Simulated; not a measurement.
# GeKGaH, PBE: a self-consistent calculation at fixed positions

Program: an electronic-structure code (development build), plane waves with its own PAW datasets. The cell is a known structure type with other elements put in, then strained and with its atoms displaced. It was generated, and needn't be a real material.

## Input

Lengths are in Å, energies in eV and positions fractional. Keys for the starting density, mixing and convergence are left out.

```yaml
crystal:
  lattice:
    - [2.12024, 3.7565, 0.111787]
    - [-2.131102, 3.76277, 0.016849]
    - [0.113667, 0.08892, 5.229469]
  atoms:
    - { symbol: Ge, position: [0.341724, 0.330734, 0.398304] }
    - { symbol: K, position: [0.990197, 0.993983, 0.985197] }
    - { symbol: Ga, position: [0.684812, 0.664149, 0.543778] }
    - { symbol: H, position: [0.728719, 0.650381, 0.883144] }
kpoints:
  mp_grid: { grid: [5, 5, 4], shift: [0.5, 0.0, 0.5] }
magnetization:
  spin_polarized: false
scf:
  occupations: { method: fermi_dirac }
  lower_state_search: "off"
hamiltonian:
  pseudopotentials: { kind: paw }
  xc: pbe
basis:
  ecutwfc: 420
```

## Result

- Free energy: -9631.5288 eV per cell, -2407.8822 eV per atom (its zero depends on the PAW datasets)
- Energy extrapolated to zero smearing: -9631.4834 eV per cell
- Valence electrons: 37
- k-points at the start of the run: 50
- Spin: not polarised

Electrons near each atom are the smooth valence density's integral over a sphere (radii in Å: Ge 1.40, K 1.40, Ga 1.40, H 0.66). The spheres may overlap, only waves up to 11 Å⁻¹ are summed, and the values aren't ionic charges.

| Atom | Electrons |
|---|---|
| Ge 1 | 12.85 |
| K 2 | 7.88 |
| Ga 3 | 12.06 |
| H 4 | 0.63 |

Long-wave Fourier components of the smooth valence density, as its integral over the cell times exp(-iG·r), in electrons:

| h k l | d, Å | Re | Im |
|---|---|---|---|
| 0 0 1 | 5.223 | -12.9 | -2.93 |
| 1 1 0 | 3.758 | -5.61 | 1.39 |
| 0 1 0 | 3.705 | -4.95 | 0.10 |
| 1 0 0 | 3.692 | -4.05 | 1.37 |
| 1 1 1 | 3.101 | 21.1 | 1.79 |
| 1 0 1 | 3.096 | 5.18 | 1.95 |
| 0 1 -1 | 3.053 | 20.7 | -1.84 |
| 1 1 -1 | 3.002 | 5.93 | -1.01 |
| 0 1 1 | 2.991 | 5.37 | 1.63 |
| 1 0 -1 | 2.939 | 19.9 | -3.21 |
| 0 0 2 | 2.612 | 14.1 | 5.65 |
| 1 0 2 | 2.190 | 8.89 | 2.18 |
| 1 1 2 | 2.180 | -10.8 | -3.85 |
| 1 2 0 | 2.162 | 18.9 | -0.39 |

This state isn't known to be the ground state.
